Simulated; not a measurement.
# HgPd, a composed functional: a self-consistent calculation at fixed positions

Program: an electronic-structure code (development build), plane waves with its own PAW datasets. The cell matches entry 9004221 of the Crystallography Open Database, at 0.992 times its volume per atom.

## Input

Lengths are in Å, energies in eV and positions fractional. Keys for the starting density, mixing and convergence are left out.

```yaml
crystal:
  lattice:
    - [3.01736, 0.0, 0.0]
    - [0.0, 3.01736, 0.0]
    - [0.0, 0.0, 3.69143]
  atoms:
    - { symbol: Hg, position: [0.0, 0.0, 0.0] }
    - { symbol: Pd, position: [0.5, 0.5, 0.5] }
kpoints:
  mp_grid: { grid: [6, 6, 5], shift: [0.0, 0.0, 0.5] }
magnetization:
  spin_polarized: false
scf:
  occupations: { method: fermi_dirac }
  lower_state_search: "off"
hamiltonian:
  pseudopotentials: { kind: paw }
  xc: { exchange: { b88: 0.54, rpbe: 0.46 }, correlation: pbe }
basis:
  ecutwfc: 420
```

## Result

- Free energy: -20829.0229 eV per cell, -10414.5115 eV per atom (its zero depends on the PAW datasets)
- Energy extrapolated to zero smearing: -20829.0114 eV per cell
- Valence electrons: 38
- k-points at the start of the run: 30
- Spin: not polarised

Electrons near each atom are the smooth valence density's integral over a sphere (radii in Å: Hg 1.40, Pd 1.40). The spheres may overlap, only waves up to 11 Å⁻¹ are summed, and the values aren't ionic charges.

| Atom | Electrons |
|---|---|
| Hg 1 | 18.75 |
| Pd 2 | 17.30 |

Long-wave Fourier components of the smooth valence density, as its integral over the cell times exp(-iG·r), in electrons:

| h k l | d, Å | Re | Im |
|---|---|---|---|
| 0 0 1 | 3.691 | 1.04 | 0.00 |
| 0 1 0 | 3.017 | 0.83 | 0.00 |
| 1 0 0 | 3.017 | 0.83 | 0.00 |
| 0 1 1 | 2.336 | 18.8 | 0.00 |
| 0 1 -1 | 2.336 | 18.8 | 0.00 |
| 1 0 1 | 2.336 | 18.8 | 0.00 |
| 1 0 -1 | 2.336 | 18.8 | 0.00 |
| 1 1 0 | 2.134 | 16.7 | 0.00 |
| 1 -1 0 | 2.134 | 16.7 | 0.00 |
| 1 1 1 | 1.847 | 0.24 | 0.00 |
| 1 1 -1 | 1.847 | 0.24 | 0.00 |
| 1 -1 1 | 1.847 | 0.24 | 0.00 |
| 1 -1 -1 | 1.847 | 0.24 | 0.00 |
| 0 0 2 | 1.846 | 13.3 | 0.00 |

This state isn't known to be the ground state.
